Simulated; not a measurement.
# NbCrF6, a composed functional: a self-consistent calculation at fixed positions

Program: an electronic-structure code (development build), plane waves with its own PAW datasets. The cell is strained, with displaced atoms. It was generated, and needn't be a real material.

## Input

Lengths are in Å, energies in eV and positions fractional. Keys for the starting density, mixing and convergence are left out.

```yaml
crystal:
  lattice:
    - [0.00761, 5.667559, 0.068282]
    - [5.576625, 0.00761, 0.025098]
    - [2.77297, 2.785493, -4.293696]
  atoms:
    - { symbol: Nb, position: [0.993221, 0.98839, 0.004082] }
    - { symbol: Cr, position: [0.483799, 0.503459, 0.015348] }
    - { symbol: F, position: [0.241323, 0.237064, 0.00713] }
    - { symbol: F, position: [0.230312, 0.754464, 0.018161] }
    - { symbol: F, position: [0.776162, 0.774159, 0.980482] }
    - { symbol: F, position: [0.752957, 0.233952, 9.4e-05] }
    - { symbol: F, position: [0.214073, 0.216149, 0.57336] }
    - { symbol: F, position: [0.794869, 0.773462, 0.435323] }
kpoints:
  mp_grid: { grid: [4, 4, 4], shift: [0.5, 0.0, 0.5] }
magnetization:
  spin_polarized: false
scf:
  occupations: { method: cold, width: 0.0104 }
  lower_state_search: "off"
hamiltonian:
  pseudopotentials: { kind: paw }
  xc: { exchange: pbe, correlation: vwn5 }
basis:
  ecutwfc: 420
```

## Result

- Free energy: -12911.4717 eV per cell, -1613.9340 eV per atom (its zero depends on the PAW datasets)
- Energy extrapolated to zero smearing: -12911.4718 eV per cell
- Valence electrons: 69
- k-points at the start of the run: 32
- Spin: not polarised

Electrons near each atom are the smooth valence density's integral over a sphere (radii in Å: Nb 1.40, Cr 1.40, F 0.96). The spheres may overlap, only waves up to 11 Å⁻¹ are summed, and the values aren't ionic charges.

| Atom | Electrons |
|---|---|
| Nb 1 | 12.65 |
| Cr 2 | 13.07 |
| F 3 | 6.76 |
| F 4 | 6.81 |
| F 5 | 6.83 |
| F 6 | 6.77 |
| F 7 | 6.78 |
| F 8 | 6.77 |

Long-wave Fourier components of the smooth valence density, as its integral over the cell times exp(-iG·r), in electrons:

| h k l | d, Å | Re | Im |
|---|---|---|---|
| 1 0 0 | 4.798 | 3.44 | -0.92 |
| 0 1 0 | 4.710 | 2.41 | 0.90 |
| 1 0 1 | 4.693 | 0.61 | -0.07 |
| 0 1 1 | 4.673 | 3.07 | 1.69 |
| 0 0 1 | 4.339 | 33.5 | -1.23 |
| 1 1 1 | 3.980 | 31.5 | 1.30 |
| 1 -1 0 | 3.970 | 31.4 | -0.11 |
| 1 1 0 | 2.967 | 6.19 | 3.40 |
| 1 -1 -1 | 2.944 | 6.26 | 0.93 |
| 1 -1 1 | 2.914 | 5.56 | 1.43 |
| 1 1 2 | 2.900 | 5.72 | -0.28 |
| 2 0 1 | 2.833 | 4.70 | 0.71 |
| 0 2 1 | 2.788 | 4.70 | 0.06 |
| 1 0 -1 | 2.602 | -5.95 | -1.35 |

This state isn't known to be the ground state.
